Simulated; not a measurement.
# ReO6MgSr2, r2SCAN: a self-consistent calculation at fixed positions

Program: an electronic-structure code (development build), plane waves with its own PAW datasets. The cell is strained, with displaced atoms. It was generated, and needn't be a real material.

## Input

Lengths are in Å, energies in eV and positions fractional. Keys for the starting density, mixing and convergence are left out.

```yaml
crystal:
  lattice:
    - [-0.001187, 5.444323, -0.007147]
    - [5.42457, -0.001187, -0.025995]
    - [2.730178, 2.72665, -3.816779]
  atoms:
    - { symbol: Re, position: [0.015926, 0.011471, 0.980551] }
    - { symbol: O, position: [0.232915, 0.234941, 0.008128] }
    - { symbol: O, position: [0.219798, 0.767806, 0.007644] }
    - { symbol: O, position: [0.758342, 0.770891, 0.99207] }
    - { symbol: O, position: [0.748113, 0.253786, 0.973999] }
    - { symbol: Mg, position: [0.503381, 0.507695, 0.993071] }
    - { symbol: O, position: [0.254341, 0.236688, 0.519027] }
    - { symbol: O, position: [0.758804, 0.760364, 0.477217] }
    - { symbol: Sr, position: [0.740553, 0.233162, 0.517387] }
    - { symbol: Sr, position: [0.249151, 0.738583, 0.516843] }
kpoints:
  mp_grid: { grid: [4, 4, 5], shift: [0.0, 0.5, 0.5] }
magnetization:
  spin_polarized: false
scf:
  occupations: { method: fermi_dirac, width: 0.0964 }
  lower_state_search: "off"
hamiltonian:
  pseudopotentials: { kind: paw }
  xc: r2scan
total_charge: 1
basis:
  ecutwfc: 500
```

## Result

- Free energy: -23352.2180 eV per cell, -2335.2218 eV per atom (its zero depends on the PAW datasets)
- Energy extrapolated to zero smearing: -23352.2180 eV per cell
- Valence electrons: 80
- k-points at the start of the run: 40
- Spin: not polarised

Electrons near each atom are the smooth valence density's integral over a sphere (radii in Å: Re 1.40, O 0.95, Mg 1.40, Sr 1.40). The spheres may overlap, only waves up to 11 Å⁻¹ are summed, and the values aren't ionic charges.

| Atom | Electrons |
|---|---|
| Re 1 | 15.73 |
| O 2 | 5.86 |
| O 3 | 5.93 |
| O 4 | 5.83 |
| O 5 | 5.79 |
| Mg 6 | 10.18 |
| O 7 | 5.91 |
| O 8 | 5.82 |
| Sr 9 | 8.05 |
| Sr 10 | 8.04 |

Long-wave Fourier components of the smooth valence density, as its integral over the cell times exp(-iG·r), in electrons:

| h k l | d, Å | Re | Im |
|---|---|---|---|
| 0 1 1 | 4.436 | 5.15 | 0.43 |
| 1 0 1 | 4.431 | 4.20 | 0.04 |
| 1 0 0 | 4.420 | 4.00 | -0.57 |
| 0 1 0 | 4.395 | 5.12 | -0.39 |
| 1 -1 0 | 3.844 | 16.1 | -1.15 |
| 1 1 1 | 3.842 | 15.9 | -0.22 |
| 0 0 1 | 3.800 | 15.9 | 3.29 |
| 2 0 1 | 2.722 | 13.9 | -4.16 |
| 1 1 2 | 2.713 | 13.5 | 1.11 |
| 0 2 1 | 2.712 | 13.9 | 1.28 |
| 1 -1 -1 | 2.709 | 13.8 | -0.78 |
| 1 -1 1 | 2.696 | 13.7 | -1.39 |
| 1 1 0 | 2.690 | 13.4 | -0.25 |
| 2 1 2 | 2.321 | -1.61 | -0.39 |

This state isn't known to be the ground state.
